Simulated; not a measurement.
# Sn4, r2SCAN: a self-consistent calculation at fixed positions

Program: an electronic-structure code (development build), plane waves with its own PAW datasets. The cell is a known structure type with other elements put in, then strained and with its atoms displaced. It was generated, and needn't be a real material.

## Input

Lengths are in Å, energies in eV and positions fractional. Keys for the starting density, mixing and convergence are left out.

```yaml
crystal:
  lattice:
    - [0.017172, 3.308732, 3.265025]
    - [3.135537, 0.179386, 3.102811]
    - [3.263324, 3.274305, 0.051599]
  atoms:
    - { symbol: Sn, position: [0.986152, 0.995381, 0.034154] }
    - { symbol: Sn, position: [0.492518, 0.981768, 0.012289] }
    - { symbol: Sn, position: [0.988284, 0.017628, 0.509963] }
    - { symbol: Sn, position: [0.001298, 0.483652, 0.015457] }
kpoints:
  mp_grid: { grid: [5, 5, 5], shift: [0.0, 0.0, 0.0] }
magnetization:
  spin_polarized: false
scf:
  occupations: { method: cold, width: 0.0213 }
  lower_state_search: "off"
hamiltonian:
  pseudopotentials: { kind: paw }
  xc: r2scan
basis:
  ecutwfc: 500
```

## Result

- Free energy: -24119.1867 eV per cell, -6029.7967 eV per atom (its zero depends on the PAW datasets)
- Energy extrapolated to zero smearing: -24119.1867 eV per cell
- Valence electrons: 56
- k-points at the start of the run: 63
- Spin: not polarised

Electrons near each atom are the smooth valence density's integral over a sphere (radii in Å: Sn 1.40). The spheres may overlap, only waves up to 11 Å⁻¹ are summed, and the values aren't ionic charges.

| Atom | Electrons |
|---|---|
| Sn 1 | 14.23 |
| Sn 2 | 14.24 |
| Sn 3 | 14.37 |
| Sn 4 | 14.76 |

Long-wave Fourier components of the smooth valence density, as its integral over the cell times exp(-iG·r), in electrons:

| h k l | d, Å | Re | Im |
|---|---|---|---|
| 1 1 1 | 3.768 | -19.4 | -0.78 |
| 1 0 0 | 3.743 | 19.3 | 1.01 |
| 0 0 1 | 3.688 | 18.9 | -3.11 |
| 0 1 0 | 3.495 | 18.4 | -0.65 |
| 1 0 1 | 3.194 | -0.11 | -1.85 |
| 0 1 1 | 3.187 | -0.01 | 0.16 |
| 1 1 0 | 3.151 | 0.09 | -1.52 |
| 2 1 1 | 2.324 | -0.04 | 0.97 |
| 1 1 2 | 2.311 | -0.35 | -2.37 |
| 1 0 -1 | 2.284 | -0.22 | 0.79 |
| 1 -1 0 | 2.204 | -0.09 | 2.49 |
| 1 2 1 | 2.200 | 0.23 | 0.25 |
| 0 1 -1 | 2.170 | -0.18 | 1.62 |
| 2 1 2 | 1.980 | 10.1 | -0.75 |

This state isn't known to be the ground state.
